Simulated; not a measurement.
# Nd2H2Ge2Ni2, r2SCAN: a self-consistent calculation at fixed positions

Program: an electronic-structure code (development build), plane waves with its own PAW datasets. The cell is a known structure type with other elements put in, at an estimated volume. It was generated, and needn't be a real material.

## Input

Lengths are in Å, energies in eV and positions fractional. Keys for the starting density, mixing and convergence are left out.

```yaml
crystal:
  lattice:
    - [4.03998904, 0.0, 0.0]
    - [0.0, 4.03998904, 0.0]
    - [0.0, 0.0, 7.73497937]
  atoms:
    - { symbol: Nd, position: [0.25, 0.25, 0.6709] }
    - { symbol: Nd, position: [0.75, 0.75, 0.3291] }
    - { symbol: H, position: [0.25, 0.75, 0.5] }
    - { symbol: H, position: [0.75, 0.25, 0.5] }
    - { symbol: Ge, position: [0.25, 0.25, 0.1643] }
    - { symbol: Ge, position: [0.75, 0.75, 0.8357] }
    - { symbol: Ni, position: [0.75, 0.25, 0.0] }
    - { symbol: Ni, position: [0.25, 0.75, 0.0] }
kpoints:
  mp_grid: { grid: [5, 5, 3], shift: [0.5, 0.5, 0.5] }
magnetization:
  spin_polarized: true
scf:
  occupations: { method: fermi_dirac }
hamiltonian:
  pseudopotentials: { kind: paw }
  xc: r2scan
basis:
  ecutwfc: 500
```

## Result

- Free energy: -35024.8335 eV per cell, -4378.1042 eV per atom (its zero depends on the PAW datasets)
- Energy extrapolated to zero smearing: -35024.7391 eV per cell
- Valence electrons: 94
- k-points at the start of the run: 38 (the crystal's symmetry wasn't imposed)
- Spin: collinear
- Total spin moment of the cell: about 7.3 μB

Electrons near each atom are the smooth valence density's integral over a sphere (radii in Å: Nd 1.40, H 0.66, Ge 1.40, Ni 1.38). The spheres may overlap, only waves up to 11 Å⁻¹ are summed, and the values aren't ionic charges. The spin moments are the program's own, from other spheres that don't overlap.

| Atom | Electrons | Spin moment, μB |
|---|---|---|
| Nd 1 | 11.50 | 3.06 |
| Nd 2 | 11.50 | 3.06 |
| H 3 | 0.67 | 0.00 |
| H 4 | 0.67 | 0.00 |
| Ge 5 | 13.23 | 0.00 |
| Ge 6 | 13.23 | 0.00 |
| Ni 7 | 17.77 | 0.31 |
| Ni 8 | 17.77 | 0.31 |

Long-wave Fourier components of the smooth valence density, as its integral over the cell times exp(-iG·r), in electrons:

| h k l | d, Å | Re | Im |
|---|---|---|---|
| 0 0 1 | 7.735 | 34.3 | 0.00 |
| 0 0 2 | 3.868 | 12.1 | 0.00 |
| 0 1 1 | 3.581 | -4.34 | 0.00 |
| 0 1 -1 | 3.581 | 4.34 | 0.00 |
| 1 0 1 | 3.581 | -4.34 | 0.00 |
| 1 0 -1 | 3.581 | 4.34 | 0.00 |
| 1 1 0 | 2.857 | -2.96 | 0.00 |
| 1 -1 0 | 2.857 | 2.96 | 0.00 |
| 0 1 2 | 2.794 | -26.3 | 0.00 |
| 0 1 -2 | 2.794 | 26.3 | 0.00 |
| 1 0 2 | 2.794 | -26.3 | 0.00 |
| 1 0 -2 | 2.794 | 26.3 | 0.00 |
| 1 1 1 | 2.680 | 20.4 | 0.00 |
| 1 1 -1 | 2.680 | 20.4 | 0.00 |

This state isn't known to be the ground state. An open f shell has many self-consistent states, and a run often ends in a higher one.
